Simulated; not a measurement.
# NiC2N2S2, r2SCAN: a self-consistent calculation at fixed positions

Program: an electronic-structure code (development build), plane waves with its own PAW datasets. The cell is a known structure type with other elements put in, at an estimated volume. It was generated, and needn't be a real material.

## Input

Lengths are in Å, energies in eV and positions fractional. Keys for the starting density, mixing and convergence are left out.

```yaml
crystal:
  lattice:
    - [3.93100575, 0.0, 0.0]
    - [1.66690033, 5.20717032, 0.0]
    - [0.52325241, 1.10933579, 5.96623534]
  atoms:
    - { symbol: Ni, position: [0.0, 0.0, 0.0] }
    - { symbol: C, position: [0.22451, 0.51547, 0.78756] }
    - { symbol: C, position: [0.77549, 0.48453, 0.21244] }
    - { symbol: "N", position: [0.84415, 0.28463, 0.15861] }
    - { symbol: "N", position: [0.15585, 0.71537, 0.84139] }
    - { symbol: S, position: [0.32667, 0.22294, 0.71543] }
    - { symbol: S, position: [0.67333, 0.77706, 0.28457] }
kpoints:
  mp_grid: { grid: [5, 4, 3], shift: [0.5, 0.5, 0.0] }
magnetization:
  spin_polarized: false
scf:
  occupations: { method: gaussian, width: 0.0185 }
  lower_state_search: "off"
hamiltonian:
  pseudopotentials: { kind: paw }
  xc: r2scan
basis:
  ecutwfc: 500
```

## Result

- Free energy: -8928.2060 eV per cell, -1275.4580 eV per atom (its zero depends on the PAW datasets)
- Energy extrapolated to zero smearing: -8928.2060 eV per cell
- Valence electrons: 48
- k-points at the start of the run: 30
- Spin: not polarised

Electrons near each atom are the smooth valence density's integral over a sphere (radii in Å: Ni 1.38, C 1.06, N 1.02, S 1.32). The spheres may overlap, only waves up to 11 Å⁻¹ are summed, and the values aren't ionic charges.

| Atom | Electrons |
|---|---|
| Ni 1 | 17.74 |
| C 2 | 4.88 |
| C 3 | 4.88 |
| N 4 | 5.42 |
| N 5 | 5.42 |
| S 6 | 5.57 |
| S 7 | 5.57 |

Long-wave Fourier components of the smooth valence density, as the integral over the cell of the density times exp(-iG·r), in electrons:

| h k l | d, Å | Re | Im |
|---|---|---|---|
| 0 0 1 | 5.966 | 20.9 | 0.00 |
| 0 1 0 | 5.119 | 9.35 | 0.00 |
| 0 1 1 | 4.292 | 13.2 | 0.00 |
| 1 0 0 | 3.743 | 16.8 | 0.00 |
| 0 1 -1 | 3.576 | 12.6 | 0.00 |
| 1 1 0 | 3.563 | 13.2 | 0.00 |
| 1 1 1 | 3.288 | 7.05 | 0.00 |
| 1 0 1 | 3.209 | 30.9 | 0.00 |
| 1 0 -1 | 3.133 | 2.58 | 0.00 |
| 0 0 2 | 2.983 | 2.33 | 0.00 |
| 1 1 -1 | 2.872 | 26.1 | 0.00 |
| 0 1 2 | 2.811 | 8.93 | 0.00 |
| 1 -1 0 | 2.670 | 9.37 | 0.00 |
| 0 2 0 | 2.560 | 7.01 | 0.00 |

This state isn't known to be the ground state. Spin polarisation was switched off, and a magnetic state may lie much lower.
